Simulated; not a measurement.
# BeSe, r2SCAN: a self-consistent calculation at fixed positions

Program: an electronic-structure code (development build), plane waves with its own PAW datasets. The cell is a known structure type with other elements put in, then strained and with its atoms displaced. It was generated, and needn't be a real material.

## Input

Lengths are in Å, energies in eV and positions fractional. Keys for the starting density, mixing and convergence are left out.

```yaml
crystal:
  lattice:
    - [-0.007747, 2.616752, 2.596844]
    - [2.590042, 0.015572, 2.573525]
    - [2.58927, 2.59266, 0.016345]
  atoms:
    - { symbol: Be, position: [0.98815, 0.994077, 0.972068] }
    - { symbol: Se, position: [0.243424, 0.236601, 0.227817] }
kpoints:
  mp_grid: { grid: [6, 6, 6], shift: [0.5, 0.5, 0.0] }
magnetization:
  spin_polarized: false
scf:
  occupations: { method: fermi_dirac }
  lower_state_search: "off"
hamiltonian:
  pseudopotentials: { kind: paw }
  xc: r2scan
basis:
  ecutwfc: 500
```

## Result

- Free energy: -5573.3361 eV per cell, -2786.6681 eV per atom (its zero depends on the PAW datasets)
- Energy extrapolated to zero smearing: -5573.3361 eV per cell
- Valence electrons: 18
- k-points at the start of the run: 108
- Spin: not polarised

Electrons near each atom are the smooth valence density's integral over a sphere (radii in Å: Be 1.31, Se 1.40). The spheres may overlap, only waves up to 11 Å⁻¹ are summed, and the values aren't ionic charges.

| Atom | Electrons |
|---|---|
| Be 1 | 2.06 |
| Se 2 | 15.27 |

Long-wave Fourier components of the smooth valence density, as its integral over the cell times exp(-iG·r), in electrons:

| h k l | d, Å | Re | Im |
|---|---|---|---|
| 1 0 0 | 3.011 | 0.98 | -10.9 |
| 1 1 1 | 2.999 | -2.36 | 10.7 |
| 0 1 0 | 2.975 | 1.43 | -10.8 |
| 0 0 1 | 2.974 | 2.01 | -10.7 |
| 1 0 1 | 2.597 | -9.39 | -1.69 |
| 0 1 1 | 2.594 | -9.30 | -2.11 |
| 1 1 0 | 2.577 | -9.41 | -1.19 |
| 2 1 1 | 1.843 | 6.78 | 2.14 |
| 1 -1 0 | 1.838 | 7.08 | -0.30 |
| 1 1 2 | 1.832 | 6.48 | 2.78 |
| 1 0 -1 | 1.830 | 7.01 | -0.69 |
| 1 2 1 | 1.825 | 6.61 | 2.41 |
| 0 1 -1 | 1.815 | 6.97 | -0.39 |
| 2 0 1 | 1.573 | -1.40 | 5.72 |

This state isn't known to be the ground state.
